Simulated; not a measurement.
# O7W2Co2, a composed functional: a self-consistent calculation at fixed positions

Program: an electronic-structure code (development build), plane waves with its own PAW datasets. The cell is a crystal's, with a point defect. It was generated, and needn't be a real material.

## Input

Lengths are in Å, energies in eV and positions fractional. Keys for the starting density, mixing and convergence are left out.

```yaml
crystal:
  lattice:
    - [4.612375, 0.009475, 0.00698]
    - [0.011539, 5.615768, -0.015598]
    - [0.007401, -0.01358, 4.903158]
  atoms:
    - { symbol: O, position: [0.256451, 0.380905, 0.404495] }
    - { symbol: O, position: [0.745248, 0.375093, 0.094688] }
    - { symbol: O, position: [0.749404, 0.625477, 0.614355] }
    - { symbol: W, position: [0.994236, 0.182253, 0.251268] }
    - { symbol: W, position: [0.000871, 0.825784, 0.757847] }
    - { symbol: O, position: [0.213146, 0.097314, 0.931582] }
    - { symbol: O, position: [0.775111, 0.103564, 0.579014] }
    - { symbol: O, position: [0.796168, 0.889686, 0.066193] }
    - { symbol: O, position: [0.220672, 0.895019, 0.427435] }
    - { symbol: Co, position: [0.503056, 0.673457, 0.254464] }
    - { symbol: Co, position: [0.495501, 0.330778, 0.758712] }
kpoints:
  mp_grid: { grid: [4, 3, 4], shift: [0.5, 0.5, 0.0] }
magnetization:
  spin_polarized: false
scf:
  occupations: { method: fermi_dirac, width: 0.1263 }
  lower_state_search: "off"
hamiltonian:
  pseudopotentials: { kind: paw }
  xc:
    exchange: { pbe: { weight: 1.0, kappa: 0.856, mu: 0.1301 } }
    correlation: { pbe: { weight: 1.0, beta: 0.0876 } }
basis:
  ecutwfc: 420
```

## Result

- Free energy: -34568.1404 eV per cell, -3142.5582 eV per atom (its zero depends on the PAW datasets)
- Energy extrapolated to zero smearing: -34567.8922 eV per cell
- Valence electrons: 104
- k-points at the start of the run: 24
- Spin: not polarised

Electrons near each atom are the smooth valence density's integral over a sphere (radii in Å: O 0.95, W 1.40, Co 1.39). The spheres may overlap, only waves up to 11 Å⁻¹ are summed, and the values aren't ionic charges.

| Atom | Electrons |
|---|---|
| O 1 | 5.72 |
| O 2 | 5.78 |
| O 3 | 5.76 |
| W 4 | 13.74 |
| W 5 | 13.48 |
| O 6 | 5.79 |
| O 7 | 5.73 |
| O 8 | 5.82 |
| O 9 | 5.74 |
| Co 10 | 16.52 |
| Co 11 | 16.60 |

Long-wave Fourier components of the smooth valence density, as its integral over the cell times exp(-iG·r), in electrons:

| h k l | d, Å | Re | Im |
|---|---|---|---|
| 0 1 0 | 5.616 | 0.91 | -3.37 |
| 0 0 1 | 4.903 | -2.97 | -2.27 |
| 1 0 0 | 4.612 | -4.95 | 5.34 |
| 0 1 -1 | 3.704 | -4.65 | -5.17 |
| 0 1 1 | 3.683 | 10.3 | -0.97 |
| 1 1 0 | 3.571 | 20.3 | -3.19 |
| 1 -1 0 | 3.557 | 27.0 | -3.51 |
| 1 0 1 | 3.365 | -1.99 | 4.24 |
| 1 0 -1 | 3.354 | 3.52 | 4.15 |
| 1 1 -1 | 2.888 | 30.2 | 0.13 |
| 1 -1 1 | 2.887 | 37.1 | -1.57 |
| 1 1 1 | 2.885 | -32.2 | -3.49 |
| 1 -1 -1 | 2.871 | -31.3 | -6.98 |
| 0 2 0 | 2.808 | -16.8 | 5.19 |

This state isn't known to be the ground state.
